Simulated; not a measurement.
# IrO6Ba2, a composed functional: a self-consistent calculation at fixed positions

Program: an electronic-structure code (development build), plane waves with its own PAW datasets. The cell is a crystal's, with a point defect. It was generated, and needn't be a real material.

## Input

Lengths are in Å, energies in eV and positions fractional. Keys for the starting density, mixing and convergence are left out.

```yaml
crystal:
  lattice:
    - [0.002718, 4.284589, 4.257872]
    - [4.263042, 0.009123, 4.251467]
    - [4.266069, 4.281211, 0.006096]
  atoms:
    - { symbol: Ir, position: [0.996239, 0.999364, 0.989396] }
    - { symbol: O, position: [0.780291, 0.237286, 0.232552] }
    - { symbol: O, position: [0.240822, 0.743526, 0.249905] }
    - { symbol: O, position: [0.24581, 0.790877, 0.699282] }
    - { symbol: O, position: [0.745716, 0.244644, 0.787899] }
    - { symbol: O, position: [0.243252, 0.255414, 0.730206] }
    - { symbol: O, position: [0.734427, 0.783655, 0.248579] }
    - { symbol: Ba, position: [0.256729, 0.245893, 0.249993] }
    - { symbol: Ba, position: [0.730054, 0.717111, 0.769876] }
kpoints:
  mp_grid: { grid: [4, 4, 4], shift: [0.5, 0.0, 0.5] }
magnetization:
  spin_polarized: false
scf:
  occupations: { method: fermi_dirac }
  lower_state_search: "off"
hamiltonian:
  pseudopotentials: { kind: paw }
  xc: { exchange: r2scan, correlation: pbe }
basis:
  ecutwfc: 500
```

## Result

- Free energy: -27282.3086 eV per cell, -3031.3676 eV per atom (its zero depends on the PAW datasets)
- Energy extrapolated to zero smearing: -27282.1902 eV per cell
- Valence electrons: 73
- k-points at the start of the run: 32
- Spin: not polarised

Electrons near each atom are the smooth valence density's integral over a sphere (radii in Å: Ir 1.40, O 0.95, Ba 1.40). The spheres may overlap, only waves up to 11 Å⁻¹ are summed, and the values aren't ionic charges.

| Atom | Electrons |
|---|---|
| Ir 1 | 15.88 |
| O 2 | 5.51 |
| O 3 | 5.46 |
| O 4 | 5.47 |
| O 5 | 5.58 |
| O 6 | 5.47 |
| O 7 | 5.51 |
| Ba 8 | 7.30 |
| Ba 9 | 7.30 |

Long-wave Fourier components of the smooth valence density, as its integral over the cell times exp(-iG·r), in electrons:

| h k l | d, Å | Re | Im |
|---|---|---|---|
| 1 1 1 | 4.931 | 16.9 | 1.27 |
| 1 0 0 | 4.927 | 13.2 | 0.11 |
| 0 0 1 | 4.921 | 13.5 | 0.38 |
| 0 1 0 | 4.917 | 14.9 | -0.38 |
| 1 0 1 | 4.278 | 11.6 | 4.95 |
| 0 1 1 | 4.263 | 11.8 | -2.47 |
| 1 1 0 | 4.252 | 12.1 | -1.78 |
| 1 1 2 | 3.022 | 8.15 | 1.60 |
| 2 1 1 | 3.020 | 7.44 | 0.92 |
| 1 -1 0 | 3.018 | 7.71 | 1.27 |
| 0 1 -1 | 3.011 | 6.98 | -1.66 |
| 1 0 -1 | 3.010 | 7.72 | 4.30 |
| 1 2 1 | 3.010 | 7.48 | 3.72 |
| 2 1 2 | 2.581 | 4.43 | 1.51 |

This state isn't known to be the ground state.
